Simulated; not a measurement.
# Ti2Lu2Ag2, HSE06: a self-consistent calculation at fixed positions

Program: an electronic-structure code (development build), plane waves with its own PAW datasets. The cell is a known structure type with other elements put in, at an estimated volume. It was generated, and needn't be a real material.

## Input

Lengths are in Å, energies in eV and positions fractional. Keys for the starting density, mixing and convergence are left out.

```yaml
crystal:
  lattice:
    - [4.348085, 0.0, 0.0]
    - [-2.174043, 3.765554, 0.0]
    - [0.0, 0.0, 6.784326]
  atoms:
    - { symbol: Ti, position: [0.3333, 0.6667, 0.279], spin: 1.0 }
    - { symbol: Ti, position: [0.6666, 0.3333, 0.779], spin: 1.0 }
    - { symbol: Lu, position: [0.0, 0.0, 0.0] }
    - { symbol: Lu, position: [0.0, 0.0, 0.5] }
    - { symbol: Ag, position: [0.3333, 0.6667, 0.685] }
    - { symbol: Ag, position: [0.6666, 0.3333, 0.185] }
kpoints:
  mp_grid: { grid: [5, 5, 3], shift: [0, 0, 0] }
magnetization:
  spin_polarized: true
scf:
  occupations: { method: fermi_dirac, width: 0.019 }
hamiltonian:
  pseudopotentials: { kind: paw }
  xc: hse06
basis:
  ecutwfc: 420
```

## Result

- Free energy: -49647.2280 eV per cell, -8274.5380 eV per atom (its zero depends on the PAW datasets)
- Energy extrapolated to zero smearing: -49647.2271 eV per cell
- Valence electrons: 112
- k-points at the start of the run: 24
- Spin: collinear
- Total spin moment of the cell: about 0.3 μB

Electrons near each atom are the smooth valence density's integral over a sphere (radii in Å: Ti 1.40, Lu 1.40, Ag 1.40). The spheres may overlap, only waves up to 11 Å⁻¹ are summed, and the values aren't ionic charges. The spin moments are the program's own, from other spheres that don't overlap.

| Atom | Electrons | Spin moment, μB |
|---|---|---|
| Ti 1 | 11.00 | -1.00 |
| Ti 2 | 11.01 | 1.13 |
| Lu 3 | 23.07 | 0.12 |
| Lu 4 | 23.06 | -0.08 |
| Ag 5 | 18.55 | 0.01 |
| Ag 6 | 18.55 | 0.00 |

Long-wave Fourier components of the smooth valence density, as its integral over the cell times exp(-iG·r), in electrons:

| h k l | d, Å | Re | Im |
|---|---|---|---|
| 0 1 0 | 3.766 | 15.6 | -0.01 |
| 1 0 0 | 3.766 | 15.6 | 0.00 |
| 1 -1 0 | 3.766 | 15.6 | -0.01 |
| 0 0 2 | 3.392 | 3.11 | -14.3 |
| 0 1 1 | 3.292 | -8.13 | -11.7 |
| 0 1 -1 | 3.292 | 8.14 | -11.7 |
| 1 0 1 | 3.292 | 8.14 | 11.7 |
| 1 0 -1 | 3.292 | -8.14 | 11.7 |
| 1 -1 1 | 3.292 | -8.13 | -11.7 |
| 1 -1 -1 | 3.292 | 8.15 | -11.7 |
| 0 1 2 | 2.520 | 43.8 | 5.68 |
| 0 1 -2 | 2.520 | 43.8 | -5.66 |
| 1 0 2 | 2.520 | 43.8 | 5.66 |
| 1 0 -2 | 2.520 | 43.8 | -5.67 |

This state isn't known to be the ground state.
